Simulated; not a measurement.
# Hg3Gd3, r2SCAN: a self-consistent calculation at fixed positions

Program: an electronic-structure code (development build), plane waves with its own PAW datasets. The cell is a known structure type with other elements put in, at an estimated volume. It was generated, and needn't be a real material.

## Input

Lengths are in Å, energies in eV and positions fractional. Keys for the starting density, mixing and convergence are left out.

```yaml
crystal:
  lattice:
    - [4.333509, 0.0, 0.0]
    - [-2.166754, 3.752934, 0.0]
    - [0.0, 0.0, 9.930523]
  atoms:
    - { symbol: Hg, position: [0.33333, 0.33333, 0.0] }
    - { symbol: Hg, position: [0.66667, 0.0, 0.66667] }
    - { symbol: Hg, position: [0.0, 0.66667, 0.33333] }
    - { symbol: Gd, position: [0.33333, 0.33333, 0.5] }
    - { symbol: Gd, position: [0.66667, 0.0, 0.16667] }
    - { symbol: Gd, position: [0.0, 0.66667, 0.83333] }
kpoints:
  mp_grid: { grid: [5, 5, 2], shift: [0.0, 0.0, 0.5] }
magnetization:
  spin_polarized: false
scf:
  occupations: { method: fermi_dirac, width: 0.0683 }
  lower_state_search: standard
hamiltonian:
  pseudopotentials: { kind: paw }
  xc: r2scan
basis:
  ecutwfc: 500
```

## Result

- Free energy: -69500.2012 eV per cell, -11583.3669 eV per atom (its zero depends on the PAW datasets)
- Energy extrapolated to zero smearing: -69500.0999 eV per cell
- Valence electrons: 114
- k-points at the start of the run: 7
- Spin: not polarised

Electrons near each atom are the smooth valence density's integral over a sphere (radii in Å: Hg 1.40, Gd 1.40). The spheres may overlap, only waves up to 11 Å⁻¹ are summed, and the values aren't ionic charges.

| Atom | Electrons |
|---|---|
| Hg 1 | 18.80 |
| Hg 2 | 18.80 |
| Hg 3 | 18.80 |
| Gd 4 | 15.87 |
| Gd 5 | 15.87 |
| Gd 6 | 15.87 |

Long-wave Fourier components of the smooth valence density, as the integral over the cell of the density times exp(-iG·r), in electrons:

| h k l | d, Å | Re | Im |
|---|---|---|---|
| 0 1 -1 | 3.511 | -3.29 | -5.69 |
| 1 0 1 | 3.511 | -3.29 | -5.69 |
| 1 -1 -1 | 3.511 | 6.57 | 0.00 |
| 0 0 3 | 3.310 | 6.24 | 0.00 |
| 0 1 2 | 2.994 | -34.4 | -59.6 |
| 1 0 -2 | 2.994 | -34.4 | -59.6 |
| 1 -1 2 | 2.994 | 68.8 | 0.00 |
| 2 -1 0 | 2.167 | -24.4 | -42.2 |
| 1 1 0 | 2.167 | -24.4 | 42.2 |
| 1 -2 0 | 2.167 | -24.4 | 42.2 |
| 0 1 -4 | 2.071 | -22.8 | -39.5 |
| 1 0 4 | 2.071 | -22.8 | -39.5 |
| 1 -1 -4 | 2.071 | 45.7 | 0.00 |
| 0 2 1 | 1.844 | -1.26 | 2.18 |

This state isn't known to be the ground state. Spin polarisation was switched off, and a magnetic state may lie much lower.
